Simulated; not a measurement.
# IrRb2F6, PBEsol: a self-consistent calculation at fixed positions

Program: an electronic-structure code (development build), plane waves with its own PAW datasets. The cell is strained, with displaced atoms. It was generated, and needn't be a real material.

## Input

Lengths are in Å, energies in eV and positions fractional. Keys for the starting density, mixing and convergence are left out.

```yaml
crystal:
  lattice:
    - [2.926485, 5.083937, -0.004387]
    - [-2.925647, 5.083454, 0.003215]
    - [-0.006103, -0.000543, 4.681709]
  atoms:
    - { symbol: Ir, position: [0.998207, 0.995808, 0.475814] }
    - { symbol: Rb, position: [0.695124, 0.641282, 0.180534] }
    - { symbol: Rb, position: [0.320117, 0.392004, 0.812461] }
    - { symbol: F, position: [0.207636, 0.100672, 0.241898] }
    - { symbol: F, position: [0.702161, 0.180488, 0.268746] }
    - { symbol: F, position: [0.142548, 0.69896, 0.303261] }
    - { symbol: F, position: [0.324741, 0.842201, 0.746344] }
    - { symbol: F, position: [0.89114, 0.833892, 0.724515] }
    - { symbol: F, position: [0.831807, 0.339349, 0.741202] }
kpoints:
  mp_grid: { grid: [4, 4, 4], shift: [0.5, 0.5, 0.5] }
magnetization:
  spin_polarized: false
scf:
  occupations: { method: fermi_dirac }
  lower_state_search: "off"
hamiltonian:
  pseudopotentials: { kind: paw }
  xc: pbesol
total_charge: 2
basis:
  ecutwfc: 420
```

## Result

- Free energy: -23046.3176 eV per cell, -2560.7020 eV per atom (its zero depends on the PAW datasets)
- Energy extrapolated to zero smearing: -23046.1321 eV per cell
- Valence electrons: 75
- k-points at the start of the run: 32
- Spin: not polarised

Electrons near each atom are the smooth valence density's integral over a sphere (radii in Å: Ir 1.40, Rb 1.40, F 0.96). The spheres may overlap, only waves up to 11 Å⁻¹ are summed, and the values aren't ionic charges.

| Atom | Electrons |
|---|---|
| Ir 1 | 16.94 |
| Rb 2 | 7.43 |
| Rb 3 | 7.43 |
| F 4 | 6.57 |
| F 5 | 6.67 |
| F 6 | 6.79 |
| F 7 | 6.54 |
| F 8 | 6.69 |
| F 9 | 6.54 |

Long-wave Fourier components of the smooth valence density, as its integral over the cell times exp(-iG·r), in electrons:

| h k l | d, Å | Re | Im |
|---|---|---|---|
| 1 1 0 | 5.084 | 19.5 | -0.11 |
| 1 0 0 | 5.072 | 17.2 | -0.78 |
| 0 1 0 | 5.072 | 13.2 | 3.24 |
| 0 0 1 | 4.682 | -11.6 | -1.33 |
| 1 0 -1 | 3.444 | -14.3 | 0.57 |
| 1 1 -1 | 3.444 | -13.0 | -2.44 |
| 0 1 1 | 3.444 | -15.0 | -6.60 |
| 1 1 1 | 3.443 | -14.4 | -3.85 |
| 0 1 -1 | 3.436 | -11.2 | 2.89 |
| 1 0 1 | 3.436 | -13.1 | -0.73 |
| 2 1 0 | 2.933 | 8.74 | 5.76 |
| 1 2 0 | 2.933 | 6.87 | -2.91 |
| 1 -1 0 | 2.926 | 5.05 | -6.86 |
| 2 2 0 | 2.542 | -11.2 | 4.75 |

This state isn't known to be the ground state.
